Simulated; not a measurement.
# La2Si4Co4Li2Br4Rb2, PBE: a self-consistent calculation at fixed positions

Program: an electronic-structure code (development build), plane waves with its own PAW datasets. The cell is a stack of two films. It was generated, and needn't be a real material.

## Input

Lengths are in Å, energies in eV and positions fractional. Keys for the starting density, mixing and convergence are left out.

```yaml
crystal:
  lattice:
    - [7.932612, 0.120106, -0.069164]
    - [-0.438008, 3.947277, 0.065518]
    - [-0.117476, 0.198294, 12.777867]
  atoms:
    - { symbol: La, position: [0.631552, 0.966937, 0.005367] }
    - { symbol: La, position: [0.248246, 0.762009, 0.194303] }
    - { symbol: Si, position: [0.523399, 0.425809, 0.171329] }
    - { symbol: Si, position: [0.13747, 0.227964, 0.363059] }
    - { symbol: Si, position: [0.321812, 0.326746, 0.044553] }
    - { symbol: Si, position: [0.934268, 0.113484, 0.223602] }
    - { symbol: Co, position: [0.838585, 0.573753, 0.153879] }
    - { symbol: Co, position: [0.459338, 0.35896, 0.340485] }
    - { symbol: Co, position: [0.032188, 0.162346, 0.05949] }
    - { symbol: Co, position: [0.637085, 0.982978, 0.24826] }
    - { symbol: Li, position: [0.392324, 0.099831, 0.801414] }
    - { symbol: Li, position: [0.910396, 0.129003, 0.561621] }
    - { symbol: Br, position: [0.16096, 0.095881, 0.676927] }
    - { symbol: Br, position: [0.664331, 0.112403, 0.674136] }
    - { symbol: Br, position: [0.905244, 0.599854, 0.455245] }
    - { symbol: Br, position: [0.407773, 0.603843, 0.898286] }
    - { symbol: Rb, position: [0.908672, 0.599806, 0.826497] }
    - { symbol: Rb, position: [0.396009, 0.585928, 0.542768] }
kpoints:
  mp_grid: { grid: [3, 5, 2], shift: [0.0, 0.5, 0.0] }
magnetization:
  spin_polarized: false
scf:
  occupations: { method: fermi_dirac }
  lower_state_search: "off"
hamiltonian:
  pseudopotentials: { kind: paw }
  xc: pbe
basis:
  ecutwfc: 420
```

## Result

- Free energy: -53629.2636 eV per cell, -2979.4035 eV per atom (its zero depends on the PAW datasets)
- Energy extrapolated to zero smearing: -53629.0144 eV per cell
- Valence electrons: 158
- k-points at the start of the run: 16
- Spin: not polarised

Electrons near each atom are the smooth valence density's integral over a sphere (radii in Å: La 1.40, Si 1.40, Co 1.39, Li 1.40, Br 1.40, Rb 1.40). The spheres may overlap, only waves up to 11 Å⁻¹ are summed, and the values aren't ionic charges.

| Atom | Electrons |
|---|---|
| La 1 | 8.43 |
| La 2 | 8.46 |
| Si 3 | 3.95 |
| Si 4 | 3.15 |
| Si 5 | 3.86 |
| Si 6 | 3.74 |
| Co 7 | 16.70 |
| Co 8 | 16.50 |
| Co 9 | 16.59 |
| Co 10 | 16.66 |
| Li 11 | 3.03 |
| Li 12 | 3.02 |
| Br 13 | 6.17 |
| Br 14 | 6.14 |
| Br 15 | 6.11 |
| Br 16 | 6.45 |
| Rb 17 | 7.49 |
| Rb 18 | 7.51 |

Long-wave Fourier components of the smooth valence density, as its integral over the cell times exp(-iG·r), in electrons:

| h k l | d, Å | Re | Im |
|---|---|---|---|
| 0 0 1 | 12.772 | 20.5 | -44.0 |
| 1 0 0 | 7.897 | -6.83 | 11.9 |
| 1 0 -1 | 6.761 | 4.14 | -0.15 |
| 1 0 1 | 6.673 | 26.4 | 16.6 |
| 0 0 2 | 6.386 | -15.3 | -18.9 |
| 1 0 -2 | 5.001 | 5.90 | 13.8 |
| 1 0 2 | 4.930 | 23.6 | -34.0 |
| 0 0 3 | 4.257 | -0.96 | 1.18 |
| 0 1 0 | 3.952 | -0.88 | -10.6 |
| 2 0 0 | 3.948 | 16.6 | 9.04 |
| 0 1 1 | 3.809 | 4.79 | 4.71 |
| 2 0 -1 | 3.788 | 3.27 | -1.91 |
| 1 0 -3 | 3.770 | -13.1 | 15.3 |
| 2 0 1 | 3.757 | -2.58 | -10.6 |

This state isn't known to be the ground state.
